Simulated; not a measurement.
# SnO2CSiH5, r2SCAN: a self-consistent calculation at fixed positions

Program: an electronic-structure code (development build), plane waves with its own PAW datasets. The system is an isolated atom, molecule or cluster in a periodic box.

## Input

Lengths are in Å, energies in eV and positions fractional. Keys for the starting density, mixing and convergence are left out.

```yaml
crystal:
  lattice:
    - [11.566086, 0.0, 0.0]
    - [0.0, 13.686424, 0.0]
    - [0.0, 0.0, 14.333443]
  atoms:
    - { symbol: Sn, position: [0.401965614, 0.461313682, 0.586197865] }
    - { symbol: O, position: [0.373294171, 0.527514899, 0.688814433] }
    - { symbol: C, position: [0.428551845, 0.534037172, 0.45687695], spin: 1.0 }
    - { symbol: Si, position: [0.533596375, 0.46641401, 0.386866733] }
    - { symbol: O, position: [0.479060308, 0.628854097, 0.475782566] }
    - { symbol: H, position: [0.392430494, 0.333909838, 0.585412376] }
    - { symbol: H, position: [0.583474998, 0.526747279, 0.311185567] }
    - { symbol: H, position: [0.626705829, 0.429826127, 0.4397428] }
    - { symbol: H, position: [0.478872572, 0.387727148, 0.345386442] }
    - { symbol: H, position: [0.457432789, 0.666090162, 0.420041684] }
kpoints:
  mp_grid: { grid: [1, 1, 1], shift: [0.0, 0.0, 0.0] }
magnetization:
  spin_polarized: true
scf:
  occupations: { method: gaussian, width: 0.0406 }
hamiltonian:
  pseudopotentials: { kind: paw }
  xc: r2scan
basis:
  ecutwfc: 500
```

## Result

- Free energy: -8138.8145 eV per cell, -813.8815 eV per atom (its zero depends on the PAW datasets)
- Energy extrapolated to zero smearing: -8138.8145 eV per cell
- Valence electrons: 39
- k-points at the start of the run: 1
- Spin: collinear
- Total spin moment of the cell: about 1.0 μB

Electrons near each atom are the smooth valence density's integral over a sphere (radii in Å: Sn 1.40, O 0.95, C 1.06, Si 1.40, H 0.66). The spheres may overlap, only waves up to 11 Å⁻¹ are summed, and the values aren't ionic charges. The spin moments are the program's own, from other spheres that don't overlap.

| Atom | Electrons | Spin moment, μB |
|---|---|---|
| Sn 1 | 12.89 | 0.00 |
| O 2 | 5.65 | 0.09 |
| C 3 | 4.09 | 0.27 |
| Si 4 | 4.43 | 0.00 |
| O 5 | 5.91 | 0.05 |
| H 6 | 0.63 | 0.00 |
| H 7 | 0.73 | 0.00 |
| H 8 | 0.77 | 0.03 |
| H 9 | 0.80 | 0.00 |
| H 10 | 1.01 | 0.01 |

Long-wave Fourier components of the smooth valence density, as its integral over the cell times exp(-iG·r), in electrons:

| h k l | d, Å | Re | Im |
|---|---|---|---|
| 0 0 1 | 14.333 | -29.6 | 6.31 |
| 0 1 0 | 13.686 | -34.1 | 1.31 |
| 1 0 0 | 11.566 | -32.1 | -13.5 |
| 0 1 1 | 9.899 | 26.6 | -7.88 |
| 0 1 -1 | 9.899 | 24.4 | 4.99 |
| 1 0 1 | 9.001 | 33.5 | 6.08 |
| 1 0 -1 | 9.001 | 16.2 | 13.2 |
| 1 1 0 | 8.834 | 27.6 | 10.5 |
| 1 -1 0 | 8.834 | 28.0 | 14.0 |
| 1 1 1 | 7.521 | -30.0 | -3.59 |
| 1 1 -1 | 7.521 | -11.7 | -9.84 |
| 1 -1 1 | 7.521 | -28.6 | -6.05 |
| 1 -1 -1 | 7.521 | -14.4 | -15.2 |
| 0 0 2 | 7.167 | 11.0 | -6.18 |

This state isn't known to be the ground state.
